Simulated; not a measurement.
# Cu2Cr4O8, r2SCAN: a self-consistent calculation at fixed positions

Program: an electronic-structure code (development build), plane waves with its own PAW datasets. The cell is strained, with displaced atoms. It was generated, and needn't be a real material.

## Input

Lengths are in Å, energies in eV and positions fractional. Keys for the starting density, mixing and convergence are left out.

```yaml
crystal:
  lattice:
    - [-3.154835, 2.981431, 3.983768]
    - [2.99665, -2.899159, 3.797446]
    - [3.211829, 2.956153, -3.920018]
  atoms:
    - { symbol: Cu, position: [0.603361, 0.373283, 0.223137] }
    - { symbol: Cu, position: [0.404108, 0.663341, 0.786221] }
    - { symbol: Cr, position: [0.964593, 0.033058, 0.99388] }
    - { symbol: Cr, position: [0.049544, 0.513365, 0.041318] }
    - { symbol: Cr, position: [0.487997, 0.033069, 0.523517] }
    - { symbol: Cr, position: [0.035186, 0.0093, 0.532827] }
    - { symbol: O, position: [0.784021, 0.24227, 0.489025] }
    - { symbol: O, position: [0.233112, 0.171231, 0.440919] }
    - { symbol: O, position: [0.213399, 0.309653, 0.973776] }
    - { symbol: O, position: [0.270734, 0.802686, 0.066668] }
    - { symbol: O, position: [0.222272, 0.794273, 0.492856] }
    - { symbol: O, position: [0.721911, 0.196056, 0.936832] }
    - { symbol: O, position: [0.833791, 0.754013, 0.073038] }
    - { symbol: O, position: [0.723637, 0.753634, 0.526669] }
kpoints:
  mp_grid: { grid: [4, 4, 4], shift: [0.0, 0.5, 0.5] }
magnetization:
  spin_polarized: false
scf:
  occupations: { method: fermi_dirac }
  lower_state_search: "off"
hamiltonian:
  pseudopotentials: { kind: paw }
  xc: r2scan
basis:
  ecutwfc: 500
```

## Result

- Free energy: -31337.3867 eV per cell, -2238.3848 eV per atom (its zero depends on the PAW datasets)
- Energy extrapolated to zero smearing: -31337.1534 eV per cell
- Valence electrons: 142
- k-points at the start of the run: 32
- Spin: not polarised

Electrons near each atom are the smooth valence density's integral over a sphere (radii in Å: Cu 1.40, Cr 1.40, O 0.95). The spheres may overlap, only waves up to 11 Å⁻¹ are summed, and the values aren't ionic charges.

| Atom | Electrons |
|---|---|
| Cu 1 | 19.12 |
| Cu 2 | 18.41 |
| Cr 3 | 14.31 |
| Cr 4 | 14.95 |
| Cr 5 | 15.03 |
| Cr 6 | 14.67 |
| O 7 | 5.66 |
| O 8 | 5.88 |
| O 9 | 5.93 |
| O 10 | 5.72 |
| O 11 | 5.88 |
| O 12 | 5.87 |
| O 13 | 5.75 |
| O 14 | 5.66 |

Long-wave Fourier components of the smooth valence density, as its integral over the cell times exp(-iG·r), in electrons:

| h k l | d, Å | Re | Im |
|---|---|---|---|
| 1 0 -1 | 4.948 | 2.39 | 4.39 |
| 1 0 0 | 4.769 | -1.23 | -4.32 |
| 0 1 0 | 4.757 | 8.23 | -1.12 |
| 0 1 -1 | 4.669 | -8.30 | -6.95 |
| 0 0 1 | 4.331 | 5.41 | -1.89 |
| 1 -1 0 | 4.248 | -0.54 | 0.71 |
| 1 1 -1 | 3.888 | -2.59 | 9.42 |
| 1 -1 -1 | 3.102 | 29.3 | 13.8 |
| 1 -1 1 | 2.968 | -31.0 | 12.0 |
| 2 0 -1 | 2.932 | 27.6 | 0.60 |
| 1 1 -2 | 2.911 | -27.7 | -2.53 |
| 1 1 0 | 2.876 | 27.9 | -2.66 |
| 0 2 -1 | 2.808 | -27.5 | 6.30 |
| 1 0 -2 | 2.632 | 31.8 | 2.07 |

This state isn't known to be the ground state.
